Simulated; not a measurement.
# Cs2Cl6Ir2, r2SCAN: a self-consistent calculation at fixed positions

Program: an electronic-structure code (development build), plane waves with its own PAW datasets. The cell is a known structure type with other elements put in, at an estimated volume. It was generated, and needn't be a real material.

## Input

Lengths are in Å, energies in eV and positions fractional. Keys for the starting density, mixing and convergence are left out.

```yaml
crystal:
  lattice:
    - [7.078826, 0.0, 0.0]
    - [-3.539413, 6.130447, 0.0]
    - [0.0, 0.0, 6.01115]
  atoms:
    - { symbol: Cs, position: [0.3333, 0.6667, 0.75] }
    - { symbol: Cs, position: [0.6666, 0.3333, 0.25] }
    - { symbol: Cl, position: [0.1566, 0.8434, 0.25] }
    - { symbol: Cl, position: [0.3132, 0.1566, 0.75] }
    - { symbol: Cl, position: [0.1566, 0.3132, 0.25] }
    - { symbol: Cl, position: [0.8434, 0.1566, 0.75] }
    - { symbol: Cl, position: [0.6868, 0.8434, 0.25] }
    - { symbol: Cl, position: [0.8434, 0.6868, 0.75] }
    - { symbol: Ir, position: [0.0, 0.0, 0.0] }
    - { symbol: Ir, position: [0.0, 0.0, 0.5] }
kpoints:
  mp_grid: { grid: [3, 3, 3], shift: [0.0, 0.0, 0.0] }
magnetization:
  spin_polarized: false
scf:
  occupations: { method: fermi_dirac }
  lower_state_search: "off"
hamiltonian:
  pseudopotentials: { kind: paw }
  xc: r2scan
basis:
  ecutwfc: 500
```

## Result

- Free energy: -41780.1374 eV per cell, -4178.0137 eV per atom (its zero depends on the PAW datasets)
- Energy extrapolated to zero smearing: -41780.0210 eV per cell
- Valence electrons: 94
- k-points at the start of the run: 8
- Spin: not polarised

Electrons near each atom are the smooth valence density's integral over a sphere (radii in Å: Cs 1.40, Cl 1.28, Ir 1.40). The spheres may overlap, only waves up to 11 Å⁻¹ are summed, and the values aren't ionic charges.

| Atom | Electrons |
|---|---|
| Cs 1 | 6.68 |
| Cs 2 | 6.68 |
| Cl 3 | 6.31 |
| Cl 4 | 6.31 |
| Cl 5 | 6.31 |
| Cl 6 | 6.31 |
| Cl 7 | 6.31 |
| Cl 8 | 6.31 |
| Ir 9 | 15.98 |
| Ir 10 | 15.98 |

Long-wave Fourier components of the smooth valence density, as its integral over the cell times exp(-iG·r), in electrons:

| h k l | d, Å | Re | Im |
|---|---|---|---|
| 0 1 0 | 6.130 | 31.4 | 0.00 |
| 1 0 0 | 6.130 | 31.4 | 0.00 |
| 1 -1 0 | 6.130 | 31.4 | 0.00 |
| 0 1 1 | 4.292 | -1.27 | 0.00 |
| 0 1 -1 | 4.292 | 1.27 | 0.00 |
| 1 0 1 | 4.292 | 1.27 | 0.00 |
| 1 0 -1 | 4.292 | -1.27 | 0.00 |
| 1 -1 1 | 4.292 | -1.27 | 0.00 |
| 1 -1 -1 | 4.292 | 1.27 | 0.00 |
| 1 1 0 | 3.539 | 22.4 | 0.00 |
| 1 -2 0 | 3.539 | 22.4 | 0.00 |
| 2 -1 0 | 3.539 | 22.4 | 0.00 |
| 0 2 0 | 3.065 | 6.58 | 0.00 |
| 2 0 0 | 3.065 | 6.59 | 0.00 |

This state isn't known to be the ground state.
